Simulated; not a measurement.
# Be2Cl4, r2SCAN: a self-consistent calculation at fixed positions

Program: an electronic-structure code (development build), plane waves with its own PAW datasets. The cell is a crystal's, with a point defect. It was generated, and needn't be a real material.

## Input

Lengths are in Å, energies in eV and positions fractional. Keys for the starting density, mixing and convergence are left out.

```yaml
crystal:
  lattice:
    - [0.103168, 0.002807, 5.161219]
    - [5.267673, -0.037339, 0.104312]
    - [2.547609, 4.86531, -2.52582]
  atoms:
    - { symbol: Be, position: [0.142986, 0.077151, 0.238709] }
    - { symbol: Cl, position: [0.878306, 0.911094, 0.779719] }
    - { symbol: Cl, position: [0.41103, 0.325339, 0.815268] }
    - { symbol: Cl, position: [0.614954, 0.687654, 0.214154] }
    - { symbol: Be, position: [0.224277, 0.020977, 0.980781] }
    - { symbol: Cl, position: [0.729601, 0.020229, 0.984948] }
kpoints:
  mp_grid: { grid: [4, 4, 4], shift: [0.5, 0.0, 0.5] }
magnetization:
  spin_polarized: false
scf:
  occupations: { method: fermi_dirac, width: 0.1078 }
  lower_state_search: "off"
hamiltonian:
  pseudopotentials: { kind: paw }
  xc: r2scan
basis:
  ecutwfc: 500
```

## Result

- Free energy: -4511.5006 eV per cell, -751.9168 eV per atom (its zero depends on the PAW datasets)
- Energy extrapolated to zero smearing: -4511.4650 eV per cell
- Valence electrons: 32
- k-points at the start of the run: 32
- Spin: not polarised

Electrons near each atom are the smooth valence density's integral over a sphere (radii in Å: Be 1.31, Cl 1.28). The spheres may overlap, only waves up to 11 Å⁻¹ are summed, and the values aren't ionic charges.

| Atom | Electrons |
|---|---|
| Be 1 | 1.57 |
| Cl 2 | 6.55 |
| Cl 3 | 6.63 |
| Cl 4 | 6.48 |
| Be 5 | 2.56 |
| Cl 6 | 7.27 |

Long-wave Fourier components of the smooth valence density, as the integral over the cell of the density times exp(-iG·r), in electrons:

| h k l | d, Å | Re | Im |
|---|---|---|---|
| 0 0 1 | 4.885 | 10.8 | 4.31 |
| 0 1 0 | 4.662 | 7.11 | 1.77 |
| 0 1 1 | 4.607 | 11.5 | 2.58 |
| 1 0 0 | 4.564 | -4.43 | 7.30 |
| 1 0 -1 | 4.559 | -3.26 | 1.05 |
| 1 1 0 | 3.760 | -0.52 | 7.20 |
| 1 -1 -1 | 3.613 | 0.15 | 0.08 |
| 1 1 -1 | 2.993 | 10.2 | 2.29 |
| 1 1 1 | 2.966 | -10.4 | 5.49 |
| 1 -1 0 | 2.920 | 8.88 | 2.86 |
| 1 -1 -2 | 2.890 | -9.40 | 0.63 |
| 0 1 -1 | 2.787 | -0.51 | -3.10 |
| 1 0 1 | 2.756 | -0.58 | 4.58 |
| 0 1 2 | 2.752 | 5.05 | -1.76 |

This state isn't known to be the ground state.
